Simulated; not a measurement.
# Si2HoCr2, PBE: a self-consistent calculation at fixed positions

Program: an electronic-structure code (development build), plane waves with its own PAW datasets. The cell is strained, with displaced atoms. It was generated, and needn't be a real material.

## Input

Lengths are in Å, energies in eV and positions fractional. Keys for the starting density, mixing and convergence are left out.

```yaml
crystal:
  lattice:
    - [-0.003114, 3.948299, -0.01142]
    - [3.926597, -0.003114, -0.004028]
    - [1.967228, 1.988148, -5.483172]
  atoms:
    - { symbol: Si, position: [0.352752, 0.379519, 0.241777] }
    - { symbol: Si, position: [0.623996, 0.578761, 0.780967] }
    - { symbol: Ho, position: [0.966755, 0.057139, 0.999934] }
    - { symbol: Cr, position: [0.758803, 0.22564, 0.451253] }
    - { symbol: Cr, position: [0.272093, 0.73634, 0.462489] }
kpoints:
  mp_grid: { grid: [5, 5, 4], shift: [0.5, 0.0, 0.0] }
magnetization:
  spin_polarized: false
scf:
  occupations: { method: fermi_dirac }
  lower_state_search: "off"
hamiltonian:
  pseudopotentials: { kind: paw }
  xc: pbe
basis:
  ecutwfc: 420
```

## Result

- Free energy: -19344.6579 eV per cell, -3868.9316 eV per atom (its zero depends on the PAW datasets)
- Energy extrapolated to zero smearing: -19344.2653 eV per cell
- Valence electrons: 57
- k-points at the start of the run: 51
- Spin: not polarised

Electrons near each atom are the smooth valence density's integral over a sphere (radii in Å: Si 1.40, Ho 1.40, Cr 1.40). The spheres may overlap, only waves up to 11 Å⁻¹ are summed, and the values aren't ionic charges.

| Atom | Electrons |
|---|---|
| Si 1 | 4.02 |
| Si 2 | 3.44 |
| Ho 3 | 19.02 |
| Cr 4 | 13.55 |
| Cr 5 | 13.54 |

Long-wave Fourier components of the smooth valence density, as its integral over the cell times exp(-iG·r), in electrons:

| h k l | d, Å | Re | Im |
|---|---|---|---|
| 0 0 1 | 5.475 | -4.97 | -6.64 |
| 1 0 1 | 3.721 | 13.8 | 3.54 |
| 1 0 0 | 3.707 | 11.9 | 3.11 |
| 0 1 1 | 3.699 | 10.7 | -6.13 |
| 0 1 0 | 3.694 | 12.3 | -5.78 |
| 1 -1 0 | 2.786 | -4.88 | 10.7 |
| 1 1 1 | 2.782 | -2.48 | -6.82 |
| 0 0 2 | 2.738 | 25.9 | 9.34 |
| 1 0 2 | 2.688 | 11.2 | 1.71 |
| 0 1 2 | 2.676 | 14.1 | -3.33 |
| 1 0 -1 | 2.673 | 13.3 | 2.72 |
| 0 1 -1 | 2.671 | 12.4 | -4.27 |
| 1 -1 1 | 2.486 | 26.4 | 7.09 |
| 1 1 2 | 2.486 | 25.2 | 6.86 |

This state isn't known to be the ground state.
